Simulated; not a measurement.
# Mn2Cl2O2, B3LYP: a self-consistent calculation at fixed positions

Program: an electronic-structure code (development build), plane waves with its own PAW datasets. The cell is a known structure type with other elements put in, then strained and with its atoms displaced. It was generated, and needn't be a real material.

## Input

Lengths are in Å, energies in eV and positions fractional. Keys for the starting density, mixing and convergence are left out.

```yaml
crystal:
  lattice:
    - [3.81812, 0.002857, 0.039055]
    - [0.005985, 7.910172, 0.051144]
    - [0.034116, 0.021331, 3.221602]
  atoms:
    - { symbol: Mn, position: [0.241441, 0.1119, 0.777023], spin: 4.5 }
    - { symbol: Mn, position: [0.736016, 0.883505, 0.23029], spin: 4.5 }
    - { symbol: Cl, position: [0.279956, 0.335084, 0.191786] }
    - { symbol: Cl, position: [0.753371, 0.673039, 0.760476] }
    - { symbol: O, position: [0.249082, 0.961861, 0.281137] }
    - { symbol: O, position: [0.772979, 0.052965, 0.798818] }
kpoints:
  mp_grid: { grid: [5, 3, 6], shift: [0, 0, 0] }
magnetization:
  spin_polarized: true
scf:
  occupations: { method: fermi_dirac }
hamiltonian:
  pseudopotentials: { kind: paw }
  xc: b3lyp
basis:
  ecutwfc: 420
```

## Result

- Free energy: -11121.7927 eV per cell, -1853.6321 eV per atom (its zero depends on the PAW datasets)
- Energy extrapolated to zero smearing: -11121.7925 eV per cell
- Valence electrons: 56
- k-points at the start of the run: 46
- Spin: collinear
- Total spin moment of the cell: about 8.0 μB

Electrons near each atom are the smooth valence density's integral over a sphere (radii in Å: Mn 1.40, Cl 1.28, O 0.95). The spheres may overlap, only waves up to 11 Å⁻¹ are summed, and the values aren't ionic charges. The spin moments are the program's own, from other spheres that don't overlap.

| Atom | Electrons | Spin moment, μB |
|---|---|---|
| Mn 1 | 14.90 | 3.24 |
| Mn 2 | 14.71 | 3.35 |
| Cl 3 | 6.28 | 0.05 |
| Cl 4 | 6.29 | 0.05 |
| O 5 | 5.79 | 0.09 |
| O 6 | 5.79 | 0.02 |

Long-wave Fourier components of the smooth valence density, as its integral over the cell times exp(-iG·r), in electrons:

| h k l | d, Å | Re | Im |
|---|---|---|---|
| 0 1 0 | 7.910 | 25.8 | -0.09 |
| 0 2 0 | 3.955 | 6.71 | -0.40 |
| 1 0 0 | 3.817 | -0.38 | -0.05 |
| 1 1 0 | 3.440 | -18.1 | -0.76 |
| 1 -1 0 | 3.436 | 19.6 | 0.24 |
| 0 0 1 | 3.221 | 5.29 | 0.02 |
| 0 1 1 | 2.997 | 11.7 | -1.92 |
| 0 1 -1 | 2.970 | -7.77 | -1.72 |
| 1 2 0 | 2.748 | -8.80 | -3.58 |
| 1 -2 0 | 2.745 | 10.3 | 0.94 |
| 0 3 0 | 2.637 | 0.71 | -1.64 |
| 0 2 1 | 2.514 | 26.2 | -1.12 |
| 1 0 1 | 2.487 | 5.42 | 3.08 |
| 0 2 -1 | 2.482 | -25.8 | -0.54 |

This state isn't known to be the ground state.
